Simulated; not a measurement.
# Sb2Fe2Cl4Li4, r2SCAN: a self-consistent calculation at fixed positions

Program: an electronic-structure code (development build), plane waves with its own PAW datasets. The cell is a known structure type with other elements put in, at an estimated volume. It was generated, and needn't be a real material.

## Input

Lengths are in Å, energies in eV and positions fractional. Keys for the starting density, mixing and convergence are left out.

```yaml
crystal:
  lattice:
    - [0.0, 5.660987, 0.0]
    - [6.797579, -2.830494, 0.0]
    - [1.507508, 0.0, -6.092948]
  atoms:
    - { symbol: Sb, position: [0.18497, 0.0, 0.75] }
    - { symbol: Sb, position: [0.81503, 0.0, 0.25] }
    - { symbol: Fe, position: [0.5, 0.5, 0.0] }
    - { symbol: Fe, position: [0.0, 0.5, 0.5] }
    - { symbol: Cl, position: [0.7438, 0.3928, 0.8171] }
    - { symbol: Cl, position: [0.351, 0.6072, 0.6829] }
    - { symbol: Cl, position: [0.2562, 0.6072, 0.1829] }
    - { symbol: Cl, position: [0.649, 0.3928, 0.3171] }
    - { symbol: Li, position: [0.1858, 0.1958, 0.0325] }
    - { symbol: Li, position: [0.99, 0.8042, 0.4675] }
    - { symbol: Li, position: [0.8142, 0.8042, 0.9675] }
    - { symbol: Li, position: [0.01, 0.1958, 0.5325] }
kpoints:
  mp_grid: { grid: [4, 3, 3], shift: [0.0, 0.5, 0.5] }
magnetization:
  spin_polarized: false
scf:
  occupations: { method: methfessel_paxton, width: 0.2799 }
  lower_state_search: "off"
hamiltonian:
  pseudopotentials: { kind: paw }
  xc: r2scan
basis:
  ecutwfc: 500
```

## Result

- Free energy: -27122.7695 eV per cell, -2260.2308 eV per atom (its zero depends on the PAW datasets)
- Energy extrapolated to zero smearing: -27122.7552 eV per cell
- Valence electrons: 102
- k-points at the start of the run: 19
- Spin: not polarised

Electrons near each atom are the smooth valence density's integral over a sphere (radii in Å: Sb 1.40, Fe 1.40, Cl 1.28, Li 1.40). The spheres may overlap, only waves up to 11 Å⁻¹ are summed, and the values aren't ionic charges.

| Atom | Electrons |
|---|---|
| Sb 1 | 13.19 |
| Sb 2 | 13.19 |
| Fe 3 | 15.91 |
| Fe 4 | 15.91 |
| Cl 5 | 6.30 |
| Cl 6 | 6.30 |
| Cl 7 | 6.30 |
| Cl 8 | 6.30 |
| Li 9 | 3.17 |
| Li 10 | 3.17 |
| Li 11 | 3.17 |
| Li 12 | 3.17 |

Long-wave Fourier components of the smooth valence density, as its integral over the cell times exp(-iG·r), in electrons:

| h k l | d, Å | Re | Im |
|---|---|---|---|
| 0 1 0 | 6.599 | -18.6 | 0.00 |
| 1 -1 0 | 5.202 | 9.53 | 0.00 |
| 1 0 0 | 5.202 | 9.53 | 0.00 |
| 1 0 1 | 4.155 | -8.72 | 0.00 |
| 1 -1 -1 | 4.155 | 8.71 | 0.00 |
| 1 -1 1 | 3.784 | 42.9 | 0.00 |
| 1 0 -1 | 3.784 | -42.9 | 0.00 |
| 1 1 0 | 3.474 | 19.6 | 0.00 |
| 1 -2 0 | 3.474 | 19.6 | 0.00 |
| 0 2 0 | 3.299 | 40.6 | 0.00 |
| 1 1 1 | 3.299 | 40.5 | 0.00 |
| 1 -2 -1 | 3.299 | -40.5 | 0.00 |
| 0 1 2 | 3.060 | -27.6 | 0.00 |
| 0 0 2 | 3.046 | 2.45 | 0.00 |

This state isn't known to be the ground state.
